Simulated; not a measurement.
# Tl2Bi2S4, a composed functional: a self-consistent calculation at fixed positions

Program: an electronic-structure code (development build), plane waves with its own PAW datasets. The cell is strained, with displaced atoms. It was generated, and needn't be a real material.

## Input

Lengths are in Å, energies in eV and positions fractional. Keys for the starting density, mixing and convergence are left out.

```yaml
crystal:
  lattice:
    - [6.265271, 3.728587, 0.000428]
    - [-1.998339, 3.572555, 0.036061]
    - [2.056774, 1.29856, 7.565686]
  atoms:
    - { symbol: Tl, position: [0.994219, 0.514738, 0.508719] }
    - { symbol: Tl, position: [0.473268, 0.968421, 0.521833] }
    - { symbol: Bi, position: [0.989349, 0.015746, 0.994468] }
    - { symbol: Bi, position: [0.48495, 0.476354, 0.969414] }
    - { symbol: S, position: [0.231672, 0.466323, 0.780249] }
    - { symbol: S, position: [0.737955, 0.989306, 0.779484] }
    - { symbol: S, position: [0.246772, 0.024333, 0.201386] }
    - { symbol: S, position: [0.775934, 0.540675, 0.225861] }
kpoints:
  mp_grid: { grid: [2, 3, 1], shift: [0, 0, 0] }
magnetization:
  spin_polarized: false
scf:
  occupations: { method: fermi_dirac }
hamiltonian:
  pseudopotentials: { kind: paw }
  xc:
    exchange: hjs_pbesol
    correlation: pbesol
    exx: { coeff: 0.288, omega: 0.291 }
basis:
  ecutwfc: 420
```

## Result

The hybrid ran on the mesh above. Its free energy and density were then corrected to a 3×5×3 mesh, by adding the change that a PBEsol run showed between the two meshes.

- Free energy: -50838.2721 eV per cell, -6354.7840 eV per atom (its zero depends on the PAW datasets)
- Valence electrons: 80
- k-points at the start of the run: 4
- Spin: not polarised

Electrons near each atom are the smooth valence density's integral over a sphere (radii in Å: Tl 1.40, Bi 1.40, S 1.32). The spheres may overlap, only waves up to 11 Å⁻¹ are summed, and the values aren't ionic charges.

| Atom | Electrons |
|---|---|
| Tl 1 | 11.15 |
| Tl 2 | 11.15 |
| Bi 3 | 12.56 |
| Bi 4 | 12.55 |
| S 5 | 5.27 |
| S 6 | 5.23 |
| S 7 | 5.18 |
| S 8 | 5.15 |

Long-wave Fourier components of the smooth valence density, as its integral over the cell times exp(-iG·r), in electrons:

| h k l | d, Å | Re | Im |
|---|---|---|---|
| 0 0 1 | 7.565 | 7.63 | 5.19 |
| 1 0 0 | 6.940 | 1.35 | -1.85 |
| 1 0 1 | 6.132 | 0.71 | -3.19 |
| 1 0 -1 | 4.477 | -0.27 | 3.30 |
| 0 1 0 | 4.091 | 0.08 | -0.06 |
| 1 0 2 | 3.852 | -0.76 | -3.54 |
| 0 0 2 | 3.782 | 21.8 | 0.49 |
| 0 1 1 | 3.625 | 1.83 | -5.33 |
| 2 0 1 | 3.598 | 0.88 | 2.90 |
| 0 1 -1 | 3.573 | 0.05 | -4.04 |
| 1 1 0 | 3.556 | -1.10 | -0.43 |
| 1 -1 0 | 3.494 | 3.10 | 0.31 |
| 2 0 0 | 3.470 | 20.3 | 5.74 |
| 1 1 1 | 3.455 | 19.7 | 4.68 |

This state isn't known to be the ground state.
